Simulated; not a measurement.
# As2O2Zn2Sb2, PBE: a self-consistent calculation at fixed positions

Program: an electronic-structure code (development build), plane waves with its own PAW datasets. The cell is a known structure type with other elements put in, then strained and with its atoms displaced. It was generated, and needn't be a real material.

## Input

Lengths are in Å, energies in eV and positions fractional. Keys for the starting density, mixing and convergence are left out.

```yaml
crystal:
  lattice:
    - [4.170433, -0.103908, 0.028644]
    - [-0.103908, 4.111786, -0.005819]
    - [0.06311, -0.012821, 9.343138]
  atoms:
    - { symbol: As, position: [0.744178, 0.827429, 0.321197] }
    - { symbol: As, position: [0.261544, 0.214621, 0.64498] }
    - { symbol: O, position: [0.277809, 0.794519, 0.528717] }
    - { symbol: O, position: [0.791996, 0.257024, 0.497782] }
    - { symbol: Zn, position: [0.173804, 0.753086, 0.982704] }
    - { symbol: Zn, position: [0.752212, 0.289822, 0.014827] }
    - { symbol: Sb, position: [0.244957, 0.268463, 0.145971] }
    - { symbol: Sb, position: [0.728045, 0.768157, 0.857235] }
kpoints:
  mp_grid: { grid: [4, 5, 2], shift: [0.5, 0.0, 0.0] }
magnetization:
  spin_polarized: false
scf:
  occupations: { method: methfessel_paxton, width: 0.2389 }
  lower_state_search: "off"
hamiltonian:
  pseudopotentials: { kind: paw }
  xc: pbe
basis:
  ecutwfc: 420
```

## Result

- Free energy: -30445.2473 eV per cell, -3805.6559 eV per atom (its zero depends on the PAW datasets)
- Energy extrapolated to zero smearing: -30445.2458 eV per cell
- Valence electrons: 96
- k-points at the start of the run: 20
- Spin: not polarised

Electrons near each atom are the smooth valence density's integral over a sphere (radii in Å: As 1.40, O 0.95, Zn 1.40, Sb 1.40). The spheres may overlap, only waves up to 11 Å⁻¹ are summed, and the values aren't ionic charges.

| Atom | Electrons |
|---|---|
| As 1 | 13.33 |
| As 2 | 13.46 |
| O 3 | 5.39 |
| O 4 | 5.31 |
| Zn 5 | 11.85 |
| Zn 6 | 11.79 |
| Sb 7 | 13.33 |
| Sb 8 | 13.45 |

Long-wave Fourier components of the smooth valence density, as its integral over the cell times exp(-iG·r), in electrons:

| h k l | d, Å | Re | Im |
|---|---|---|---|
| 0 0 1 | 9.342 | 13.5 | -0.61 |
| 0 0 2 | 4.671 | 13.9 | -3.57 |
| 1 0 0 | 4.166 | 2.65 | 0.99 |
| 0 1 0 | 4.108 | 6.97 | -0.84 |
| 1 0 1 | 3.824 | 9.21 | 1.80 |
| 1 0 -1 | 3.786 | -1.28 | 4.58 |
| 0 1 -1 | 3.764 | -5.36 | 3.46 |
| 0 1 1 | 3.757 | -8.59 | 2.64 |
| 1 0 2 | 3.130 | -28.7 | -2.13 |
| 0 0 3 | 3.114 | 10.4 | 9.36 |
| 1 0 -2 | 3.088 | 38.5 | -2.29 |
| 0 1 -2 | 3.088 | 31.2 | -6.46 |
| 0 1 2 | 3.081 | -40.0 | 0.56 |
| 1 -1 0 | 3.001 | 11.1 | 0.06 |

This state isn't known to be the ground state.
